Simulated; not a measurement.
# Pr4Cu4S8, a composed functional: a self-consistent calculation at fixed positions

Program: an electronic-structure code (development build), plane waves with its own PAW datasets. The cell is strained, with displaced atoms. It was generated, and needn't be a real material.

## Input

Lengths are in Å, energies in eV and positions fractional. Keys for the starting density, mixing and convergence are left out.

```yaml
crystal:
  lattice:
    - [6.693208, -0.002985, 0.073137]
    - [-0.003289, 7.550527, 0.116239]
    - [-0.983007, 0.109703, 6.677317]
  atoms:
    - { symbol: Pr, position: [0.777822, 0.062262, 0.130428] }
    - { symbol: Pr, position: [0.216169, 0.551563, 0.320618] }
    - { symbol: Pr, position: [0.17131, 0.932927, 0.813498] }
    - { symbol: Pr, position: [0.815114, 0.465815, 0.694229] }
    - { symbol: Cu, position: [0.406304, 0.134238, 0.408356] }
    - { symbol: Cu, position: [0.569444, 0.620427, 0.057694] }
    - { symbol: Cu, position: [0.582574, 0.847227, 0.553922] }
    - { symbol: Cu, position: [0.420185, 0.343884, 0.927185] }
    - { symbol: S, position: [0.410792, 0.617343, 0.730698] }
    - { symbol: S, position: [0.57039, 0.129458, 0.805162] }
    - { symbol: S, position: [0.591018, 0.371299, 0.285375] }
    - { symbol: S, position: [0.375871, 0.871575, 0.204961] }
    - { symbol: S, position: [0.074277, 0.22792, 0.500051] }
    - { symbol: S, position: [0.922718, 0.738755, 0.993968] }
    - { symbol: S, position: [0.926572, 0.733039, 0.49865] }
    - { symbol: S, position: [0.061666, 0.283924, 0.010353] }
kpoints:
  mp_grid: { grid: [3, 3, 3], shift: [0.0, 0.5, 0.0] }
magnetization:
  spin_polarized: false
scf:
  occupations: { method: fermi_dirac, width: 0.0106 }
  lower_state_search: standard
hamiltonian:
  pseudopotentials: { kind: paw }
  xc: { exchange: r2scan, correlation: pbe }
basis:
  ecutwfc: 500
```

## Result

- Free energy: -61578.2745 eV per cell, -3848.6422 eV per atom (its zero depends on the PAW datasets)
- Energy extrapolated to zero smearing: -61578.2745 eV per cell
- Valence electrons: 176
- k-points at the start of the run: 14
- Spin: not polarised

Electrons near each atom are the smooth valence density's integral over a sphere (radii in Å: Pr 1.40, Cu 1.40, S 1.32). The spheres may overlap, only waves up to 11 Å⁻¹ are summed, and the values aren't ionic charges.

| Atom | Electrons |
|---|---|
| Pr 1 | 10.44 |
| Pr 2 | 10.33 |
| Pr 3 | 10.37 |
| Pr 4 | 10.38 |
| Cu 5 | 18.41 |
| Cu 6 | 18.51 |
| Cu 7 | 18.30 |
| Cu 8 | 18.67 |
| S 9 | 5.48 |
| S 10 | 5.58 |
| S 11 | 5.46 |
| S 12 | 5.43 |
| S 13 | 5.37 |
| S 14 | 5.47 |
| S 15 | 5.50 |
| S 16 | 5.43 |

Long-wave Fourier components of the smooth valence density, as its integral over the cell times exp(-iG·r), in electrons:

| h k l | d, Å | Re | Im |
|---|---|---|---|
| 0 1 0 | 7.548 | -3.42 | -0.08 |
| 0 0 1 | 6.685 | 5.46 | -0.04 |
| 1 0 0 | 6.633 | -47.1 | -2.56 |
| 0 1 1 | 5.085 | -24.5 | -7.65 |
| 1 0 -1 | 5.062 | 1.82 | -1.87 |
| 1 1 0 | 4.991 | -14.2 | 0.04 |
| 1 -1 0 | 4.973 | 16.2 | -3.97 |
| 0 1 -1 | 4.927 | -18.3 | -3.44 |
| 1 0 1 | 4.420 | -6.03 | 7.88 |
| 1 -1 -1 | 4.246 | 18.5 | -4.98 |
| 1 1 -1 | 4.163 | 27.3 | 4.60 |
| 1 1 1 | 3.853 | 44.9 | 7.46 |
| 1 -1 1 | 3.776 | 37.4 | 1.61 |
| 0 2 0 | 3.774 | -4.39 | -3.92 |

This state isn't known to be the ground state.
